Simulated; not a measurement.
# Ti2Fe2, PBE: a self-consistent calculation at fixed positions

Program: an electronic-structure code (development build), plane waves with its own PAW datasets. The cell is strained, with displaced atoms. It was generated, and needn't be a real material.

## Input

Lengths are in Å, energies in eV and positions fractional. Keys for the starting density, mixing and convergence are left out.

```yaml
crystal:
  lattice:
    - [3.021613, -0.024125, -2.979949]
    - [0.007669, 3.076359, 0.031794]
    - [3.064132, 0.039463, 3.022467]
  atoms:
    - { symbol: Ti, position: [0.994712, 0.52368, 0.506462] }
    - { symbol: Ti, position: [0.50582, 0.503649, 0.000227] }
    - { symbol: Fe, position: [0.001293, 0.001003, 0.996287] }
    - { symbol: Fe, position: [0.505023, 0.989997, 0.499714] }
kpoints:
  mp_grid: { grid: [4, 6, 4], shift: [0.0, 0.5, 0.5] }
magnetization:
  spin_polarized: false
scf:
  occupations: { method: fermi_dirac }
  lower_state_search: "off"
hamiltonian:
  pseudopotentials: { kind: paw }
  xc: pbe
basis:
  ecutwfc: 420
```

## Result

- Free energy: -13961.7817 eV per cell, -3490.4454 eV per atom (its zero depends on the PAW datasets)
- Energy extrapolated to zero smearing: -13961.7561 eV per cell
- Valence electrons: 56
- k-points at the start of the run: 48
- Spin: not polarised

Electrons near each atom are the smooth valence density's integral over a sphere (radii in Å: Ti 1.40, Fe 1.40). The spheres may overlap, only waves up to 11 Å⁻¹ are summed, and the values aren't ionic charges.

| Atom | Electrons |
|---|---|
| Ti 1 | 11.07 |
| Ti 2 | 11.07 |
| Fe 3 | 15.82 |
| Fe 4 | 15.83 |

Long-wave Fourier components of the smooth valence density, as its integral over the cell times exp(-iG·r), in electrons:

| h k l | d, Å | Re | Im |
|---|---|---|---|
| 0 0 1 | 4.303 | 0.00 | 0.66 |
| 1 0 0 | 4.243 | 0.01 | 0.96 |
| 0 1 0 | 3.076 | 8.49 | 1.95 |
| 1 0 1 | 3.043 | 8.40 | 0.17 |
| 1 0 -1 | 3.001 | 8.39 | -1.03 |
| 0 1 1 | 2.524 | -0.09 | -1.52 |
| 1 -1 0 | 2.504 | 0.15 | -0.26 |
| 0 1 -1 | 2.481 | -0.02 | -1.45 |
| 1 1 0 | 2.477 | 0.03 | -0.12 |
| 1 -1 -1 | 2.171 | 28.4 | 0.00 |
| 1 1 1 | 2.168 | 28.5 | -0.76 |
| 1 -1 1 | 2.158 | 28.3 | 0.02 |
| 0 0 2 | 2.151 | 28.3 | 0.01 |
| 1 1 -1 | 2.126 | 27.9 | -0.75 |

This state isn't known to be the ground state.
